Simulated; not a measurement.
# SmIn3, r2SCAN: a self-consistent calculation at fixed positions

Program: an electronic-structure code (development build), plane waves with its own PAW datasets. The cell is strained, with displaced atoms. It was generated, and needn't be a real material.

## Input

Lengths are in Å, energies in eV and positions fractional. Keys for the starting density, mixing and convergence are left out.

```yaml
crystal:
  lattice:
    - [4.743522, -0.003443, -0.050784]
    - [-0.003443, 4.521627, -0.052613]
    - [-0.050784, -0.052613, 4.687387]
  atoms:
    - { symbol: Sm, position: [0.012273, 0.007874, 0.007241], spin: 5.0 }
    - { symbol: In, position: [0.990497, 0.482164, 0.512724] }
    - { symbol: In, position: [0.502485, 0.031505, 0.502546] }
    - { symbol: In, position: [0.518564, 0.494977, 0.97523] }
kpoints:
  mp_grid: { grid: [4, 4, 4], shift: [0.5, 0.5, 0.0] }
magnetization:
  spin_polarized: true
scf:
  occupations: { method: fermi_dirac, width: 0.0238 }
hamiltonian:
  pseudopotentials: { kind: paw }
  xc: r2scan
basis:
  ecutwfc: 500
```

## Result

- Free energy: -25095.5113 eV per cell, -6273.8778 eV per atom (its zero depends on the PAW datasets)
- Energy extrapolated to zero smearing: -25095.5065 eV per cell
- Valence electrons: 55
- k-points at the start of the run: 32
- Spin: collinear
- Total spin moment of the cell: about 6.0 μB

Electrons near each atom are the smooth valence density's integral over a sphere (radii in Å: Sm 1.40, In 1.40). The spheres may overlap, only waves up to 11 Å⁻¹ are summed, and the values aren't ionic charges. The spin moments are the program's own, from other spheres that don't overlap.

| Atom | Electrons | Spin moment, μB |
|---|---|---|
| Sm 1 | 13.80 | 5.63 |
| In 2 | 11.49 | 0.02 |
| In 3 | 11.48 | 0.02 |
| In 4 | 11.49 | 0.02 |

Long-wave Fourier components of the smooth valence density, as its integral over the cell times exp(-iG·r), in electrons:

| h k l | d, Å | Re | Im |
|---|---|---|---|
| 1 0 0 | 4.743 | 1.95 | 1.01 |
| 0 0 1 | 4.686 | 1.82 | 1.98 |
| 0 1 0 | 4.521 | 1.68 | -3.97 |
| 1 0 -1 | 3.370 | 1.69 | 0.78 |
| 1 0 1 | 3.298 | 1.18 | -1.56 |
| 0 1 -1 | 3.291 | 1.30 | 4.00 |
| 1 -1 0 | 3.275 | 1.26 | -2.50 |
| 1 1 0 | 3.269 | 1.42 | -1.55 |
| 0 1 1 | 3.217 | 1.47 | -0.41 |
| 1 1 -1 | 2.722 | 27.9 | -1.91 |
| 1 -1 1 | 2.687 | 27.9 | -0.29 |
| 1 -1 -1 | 2.682 | 27.6 | -0.37 |
| 1 1 1 | 2.643 | 27.3 | -1.73 |
| 2 0 0 | 2.371 | 24.1 | -1.86 |

This state isn't known to be the ground state. An open f shell has many self-consistent states, and a run often ends in a higher one.
